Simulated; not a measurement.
# LaCo2O4, PBE +U: a self-consistent calculation at fixed positions

Program: an electronic-structure code (development build), plane waves with its own PAW datasets. The cell is a known structure type with other elements put in, then strained and with its atoms displaced. It was generated, and needn't be a real material.

## Input

Lengths are in Å, energies in eV and positions fractional. Keys for the starting density, mixing and convergence are left out.

```yaml
crystal:
  lattice:
    - [3.608167, -0.02525, -0.012988]
    - [-1.825951, 3.106457, 0.008572]
    - [-0.017233, -2.056675, 8.806863]
  atoms:
    - { symbol: La, position: [0.031207, 0.040279, 0.007917] }
    - { symbol: Co, position: [0.214853, 0.432153, 0.665481], spin: 3.0 }
    - { symbol: Co, position: [0.786083, 0.609101, 0.34488], spin: 3.0 }
    - { symbol: O, position: [0.081707, 0.241703, 0.404269] }
    - { symbol: O, position: [0.876774, 0.779239, 0.614787] }
    - { symbol: O, position: [0.301352, 0.597822, 0.877184] }
    - { symbol: O, position: [0.710158, 0.416541, 0.137593] }
kpoints:
  mp_grid: { grid: [6, 6, 2], shift: [0.5, 0.5, 0.0] }
magnetization:
  spin_polarized: true
scf:
  occupations: { method: fermi_dirac }
hamiltonian:
  pseudopotentials: { kind: paw }
  xc: pbe
  hubbard:
    projectors: all-electron-ortho-atomic
    sites: [{ species: Co, l: d, u_eff: 5.39 }]
basis:
  ecutwfc: 420
```

## Result

- Free energy: -18769.5653 eV per cell, -2681.3665 eV per atom (its zero depends on the PAW datasets)
- Energy extrapolated to zero smearing: -18769.5337 eV per cell
- Valence electrons: 69
- k-points at the start of the run: 36
- Spin: collinear
- Total spin moment of the cell: about 5.0 μB

Electrons near each atom are the smooth valence density's integral over a sphere (radii in Å: La 1.40, Co 1.39, O 0.95). The spheres may overlap, only waves up to 11 Å⁻¹ are summed, and the values aren't ionic charges. The spin moments are the program's own, from other spheres that don't overlap.

| Atom | Electrons | Spin moment, μB |
|---|---|---|
| La 1 | 8.42 | 0.01 |
| Co 2 | 16.46 | 2.34 |
| Co 3 | 16.55 | 2.32 |
| O 4 | 5.55 | -0.17 |
| O 5 | 5.55 | -0.20 |
| O 6 | 5.75 | -0.01 |
| O 7 | 5.78 | 0.00 |

Long-wave Fourier components of the smooth valence density, as its integral over the cell times exp(-iG·r), in electrons:

| h k l | d, Å | Re | Im |
|---|---|---|---|
| 0 0 1 | 8.808 | -9.04 | 0.28 |
| 0 0 2 | 4.404 | -3.75 | -0.09 |
| 1 -1 0 | 3.117 | 16.1 | 2.50 |
| 1 0 0 | 3.075 | 14.4 | 0.20 |
| 0 1 -1 | 3.072 | 7.41 | -0.92 |
| 1 -1 1 | 3.046 | -29.1 | -2.07 |
| 1 0 -1 | 3.020 | -29.8 | -1.83 |
| 0 1 0 | 3.013 | -23.6 | 1.97 |
| 0 0 3 | 2.936 | 24.8 | -2.65 |
| 1 -1 -1 | 2.841 | 14.9 | 0.88 |
| 0 1 -2 | 2.800 | 20.9 | -2.04 |
| 1 0 1 | 2.799 | 16.3 | -2.44 |
| 1 -1 2 | 2.689 | 7.67 | 1.22 |
| 1 0 -2 | 2.679 | 10.6 | -0.42 |

This state isn't known to be the ground state.
